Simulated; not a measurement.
# TbNi2P2, r2SCAN: a self-consistent calculation at fixed positions

Program: an electronic-structure code (development build), plane waves with its own PAW datasets. The cell is a known structure type with other elements put in, then strained and with its atoms displaced. It was generated, and needn't be a real material.

## Input

Lengths are in Å, energies in eV and positions fractional. Keys for the starting density, mixing and convergence are left out.

```yaml
crystal:
  lattice:
    - [0.00581, 3.821005, -0.010726]
    - [3.825813, 0.00581, 0.004211]
    - [1.910702, 1.926421, -4.648846]
  atoms:
    - { symbol: Tb, position: [0.95143, 0.949425, 0.991848] }
    - { symbol: Ni, position: [0.765264, 0.232042, 0.519424] }
    - { symbol: Ni, position: [0.152016, 0.694041, 0.529702] }
    - { symbol: P, position: [0.323906, 0.346374, 0.249708] }
    - { symbol: P, position: [0.626179, 0.610966, 0.753061] }
kpoints:
  mp_grid: { grid: [5, 5, 4], shift: [0.0, 0.0, 0.0] }
magnetization:
  spin_polarized: false
scf:
  occupations: { method: tetrahedron }
hamiltonian:
  pseudopotentials: { kind: paw }
  xc: r2scan
basis:
  ecutwfc: 500
```

## Result

- Free energy: -23164.1972 eV per cell, -4632.8394 eV per atom (its zero depends on the PAW datasets)
- Valence electrons: 65
- k-points at the start of the run: 51
- Spin: not polarised

Electrons near each atom are the smooth valence density's integral over a sphere (radii in Å: Tb 1.40, Ni 1.38, P 1.39). The spheres may overlap, only waves up to 11 Å⁻¹ are summed, and the values aren't ionic charges.

| Atom | Electrons |
|---|---|
| Tb 1 | 16.99 |
| Ni 2 | 18.51 |
| Ni 3 | 18.57 |
| P 4 | 5.22 |
| P 5 | 5.79 |

Long-wave Fourier components of the smooth valence density, as the integral over the cell of the density times exp(-iG·r), in electrons:

| h k l | d, Å | Re | Im |
|---|---|---|---|
| 0 0 1 | 4.646 | -16.3 | 5.68 |
| 1 0 1 | 3.541 | -1.04 | 3.01 |
| 0 1 0 | 3.540 | 5.74 | 2.85 |
| 0 1 1 | 3.535 | 11.1 | 4.48 |
| 1 0 0 | 3.527 | 19.6 | 6.14 |
| 1 1 1 | 2.708 | -11.2 | -0.40 |
| 1 -1 0 | 2.699 | -11.9 | -0.78 |
| 1 0 2 | 2.413 | 16.8 | 3.58 |
| 0 1 -1 | 2.410 | 14.0 | 4.10 |
| 0 1 2 | 2.405 | 8.61 | 4.13 |
| 1 0 -1 | 2.399 | 2.29 | -1.10 |
| 1 1 2 | 2.342 | 28.6 | 10.2 |
| 1 -1 1 | 2.340 | 32.4 | -2.57 |
| 1 1 0 | 2.337 | 25.6 | 15.2 |

This state isn't known to be the ground state. Spin polarisation was switched off, and a magnetic state may lie much lower.
